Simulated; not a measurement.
# K8Au8Sb8, PBE: a self-consistent calculation at fixed positions

Program: an electronic-structure code (development build), plane waves with its own PAW datasets. The cell is disordered. It was generated, and needn't be a real material.

## Input

Lengths are in Å, energies in eV and positions fractional. Keys for the starting density, mixing and convergence are left out.

```yaml
crystal:
  lattice:
    - [8.99558, -1.023078, -1.081565]
    - [-0.435218, 8.888854, -1.562772]
    - [-0.444477, -0.880598, 9.608983]
  atoms:
    - { symbol: K, position: [0.095472, 0.039728, 0.550348] }
    - { symbol: K, position: [0.722272, 0.371461, 0.850768] }
    - { symbol: K, position: [0.204293, 0.666072, 0.561713] }
    - { symbol: K, position: [0.611229, 0.704888, 0.576276] }
    - { symbol: K, position: [0.157115, 0.428452, 0.811724] }
    - { symbol: K, position: [0.28879, 0.518084, 0.203157] }
    - { symbol: K, position: [0.021072, 0.138252, 0.203344] }
    - { symbol: K, position: [0.182974, 0.927754, 0.907109] }
    - { symbol: Au, position: [0.537413, 0.650273, 0.956255] }
    - { symbol: Au, position: [0.754712, 0.065821, 0.603782] }
    - { symbol: Au, position: [0.482839, 0.927174, 0.14216] }
    - { symbol: Au, position: [0.406117, 0.259819, 0.961149] }
    - { symbol: Au, position: [0.192164, 0.851916, 0.218529] }
    - { symbol: Au, position: [0.632891, 0.501001, 0.17043] }
    - { symbol: Au, position: [0.811384, 0.811121, 0.908291] }
    - { symbol: Au, position: [0.903685, 0.662045, 0.123474] }
    - { symbol: Sb, position: [0.766083, 0.84173, 0.338249] }
    - { symbol: Sb, position: [0.874073, 0.499645, 0.60646] }
    - { symbol: Sb, position: [0.395431, 0.212569, 0.276941] }
    - { symbol: Sb, position: [0.538441, 0.016331, 0.799135] }
    - { symbol: Sb, position: [0.914627, 0.466968, 0.312466] }
    - { symbol: Sb, position: [0.45419, 0.955167, 0.440641] }
    - { symbol: Sb, position: [0.675617, 0.183748, 0.099137] }
    - { symbol: Sb, position: [0.428553, 0.378576, 0.609434] }
kpoints:
  mp_grid: { grid: [2, 2, 2], shift: [0.5, 0.5, 0.5] }
magnetization:
  spin_polarized: false
scf:
  occupations: { method: fermi_dirac }
  lower_state_search: "off"
hamiltonian:
  pseudopotentials: { kind: paw }
  xc: pbe
basis:
  ecutwfc: 420
```

## Result

- Free energy: -169372.3142 eV per cell, -7057.1798 eV per atom (its zero depends on the PAW datasets)
- Energy extrapolated to zero smearing: -169372.1038 eV per cell
- Valence electrons: 344
- k-points at the start of the run: 4
- Spin: not polarised

Electrons near each atom are the smooth valence density's integral over a sphere (radii in Å: K 1.40, Au 1.40, Sb 1.40). The spheres may overlap, only waves up to 11 Å⁻¹ are summed, and the values aren't ionic charges.

| Atom | Electrons |
|---|---|
| K 1 | 7.84 |
| K 2 | 7.93 |
| K 3 | 7.88 |
| K 4 | 7.93 |
| K 5 | 7.86 |
| K 6 | 7.87 |
| K 7 | 7.88 |
| K 8 | 7.85 |
| Au 9 | 17.69 |
| Au 10 | 17.77 |
| Au 11 | 17.78 |
| Au 12 | 17.80 |
| Au 13 | 17.79 |
| Au 14 | 17.81 |
| Au 15 | 17.69 |
| Au 16 | 17.78 |
| Sb 17 | 12.97 |
| Sb 18 | 13.04 |
| Sb 19 | 12.97 |
| Sb 20 | 13.02 |
| Sb 21 | 13.09 |
| Sb 22 | 13.02 |
| Sb 23 | 13.06 |
| Sb 24 | 12.98 |

Long-wave Fourier components of the smooth valence density, as its integral over the cell times exp(-iG·r), in electrons:

| h k l | d, Å | Re | Im |
|---|---|---|---|
| 0 0 1 | 9.145 | 34.3 | -38.4 |
| 1 0 0 | 8.854 | -52.1 | 39.4 |
| 0 1 0 | 8.575 | 9.85 | 20.6 |
| 0 1 -1 | 7.403 | -25.4 | 12.5 |
| 1 0 -1 | 7.100 | -16.1 | 11.2 |
| 1 -1 0 | 6.825 | -3.12 | -37.9 |
| 1 0 1 | 5.813 | -34.8 | 1.12 |
| 1 -1 1 | 5.681 | -11.0 | -15.2 |
| 1 1 -1 | 5.678 | 21.7 | -1.24 |
| 1 1 0 | 5.657 | -38.1 | 12.7 |
| 0 1 1 | 5.516 | 8.52 | 8.45 |
| 1 -1 -1 | 5.281 | 53.3 | -37.9 |
| 0 1 -2 | 4.622 | 11.3 | -7.04 |
| 0 0 2 | 4.572 | -6.40 | -35.7 |

This state isn't known to be the ground state.
